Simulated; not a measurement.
# As4Ho2Mn2Au, BLYP +U: a self-consistent calculation at fixed positions

Program: an electronic-structure code (development build), plane waves with its own PAW datasets. The cell is a stack of two films. It was generated, and needn't be a real material.

## Input

Lengths are in Å, energies in eV and positions fractional. Keys for the starting density, mixing and convergence are left out.

```yaml
crystal:
  lattice:
    - [4.421993, -0.024233, 0.013117]
    - [0.024702, -4.591272, -0.008001]
    - [0.030019, 0.017962, 10.126102]
  atoms:
    - { symbol: As, position: [0.379753, 0.815834, 0.099815], spin: 0.0 }
    - { symbol: As, position: [0.887528, 0.318323, 0.095957], spin: 0.0 }
    - { symbol: As, position: [0.388415, 0.31032, 0.534886], spin: 0.0 }
    - { symbol: As, position: [0.905508, 0.823807, 0.346044], spin: 0.0 }
    - { symbol: Ho, position: [0.377005, 0.300528, 0.299774], spin: 4.0 }
    - { symbol: Ho, position: [0.878937, 0.830962, 0.610237], spin: 4.0 }
    - { symbol: Mn, position: [0.353859, 0.641409, 0.791534], spin: 4.5 }
    - { symbol: Mn, position: [0.363744, 0.139392, 0.953964], spin: 4.5 }
    - { symbol: Au, position: [0.875441, 0.380198, 0.858767], spin: 0.0 }
kpoints:
  mp_grid: { grid: [4, 4, 2], shift: [0.5, 0.5, 0.5] }
magnetization:
  spin_polarized: true
scf:
  occupations: { method: fermi_dirac, width: 0.1191 }
  lower_state_search: full
hamiltonian:
  pseudopotentials: { kind: paw }
  xc: blyp
  hubbard:
    projectors: all-electron-ortho-atomic
    sites:
      - { species: Ho, l: f, u: 4.24, j: 0.84 }
      - { species: Mn, l: d, u: 2.49, j: 0.57 }
basis:
  ecutwfc: 420
```

## Result

- Free energy: -63138.4297 eV per cell, -7015.3811 eV per atom (its zero depends on the PAW datasets)
- Energy extrapolated to zero smearing: -63138.2742 eV per cell
- Valence electrons: 151
- k-points at the start of the run: 16
- Spin: collinear
- Total spin moment of the cell: about -0.4 μB

Electrons near each atom are the smooth valence density's integral over a sphere (radii in Å: As 1.40, Ho 1.40, Mn 1.40, Au 1.40). The spheres may overlap, only waves up to 11 Å⁻¹ are summed, and the values aren't ionic charges. The spin moments are the program's own, from other spheres that don't overlap.

| Atom | Electrons | Spin moment, μB |
|---|---|---|
| As 1 | 14.21 | -0.06 |
| As 2 | 14.06 | 0.01 |
| As 3 | 14.18 | 0.02 |
| As 4 | 14.00 | -0.07 |
| Ho 5 | 18.94 | 3.92 |
| Ho 6 | 18.82 | -3.70 |
| Mn 7 | 14.10 | -3.98 |
| Mn 8 | 14.60 | 3.22 |
| Au 9 | 18.05 | -0.01 |

Long-wave Fourier components of the smooth valence density, as its integral over the cell times exp(-iG·r), in electrons:

| h k l | d, Å | Re | Im |
|---|---|---|---|
| 0 0 1 | 10.126 | 8.73 | 0.52 |
| 0 0 2 | 5.063 | 1.24 | 4.60 |
| 0 1 0 | 4.591 | -7.25 | -12.0 |
| 1 0 0 | 4.422 | -3.67 | -10.3 |
| 0 1 -1 | 4.187 | 6.06 | -5.09 |
| 0 1 1 | 4.176 | -15.3 | -23.3 |
| 1 0 1 | 4.061 | -11.6 | 0.43 |
| 1 0 -1 | 4.043 | 2.30 | -13.0 |
| 0 1 -2 | 3.407 | -2.96 | -0.19 |
| 0 1 2 | 3.395 | 29.7 | -24.4 |
| 0 0 3 | 3.375 | 2.59 | 10.9 |
| 1 0 2 | 3.340 | 4.51 | -2.51 |
| 1 0 -2 | 3.321 | -8.61 | 3.35 |
| 1 1 0 | 3.202 | -8.58 | 14.9 |

This state isn't known to be the ground state. An open f shell has many self-consistent states, and a run often ends in a higher one.
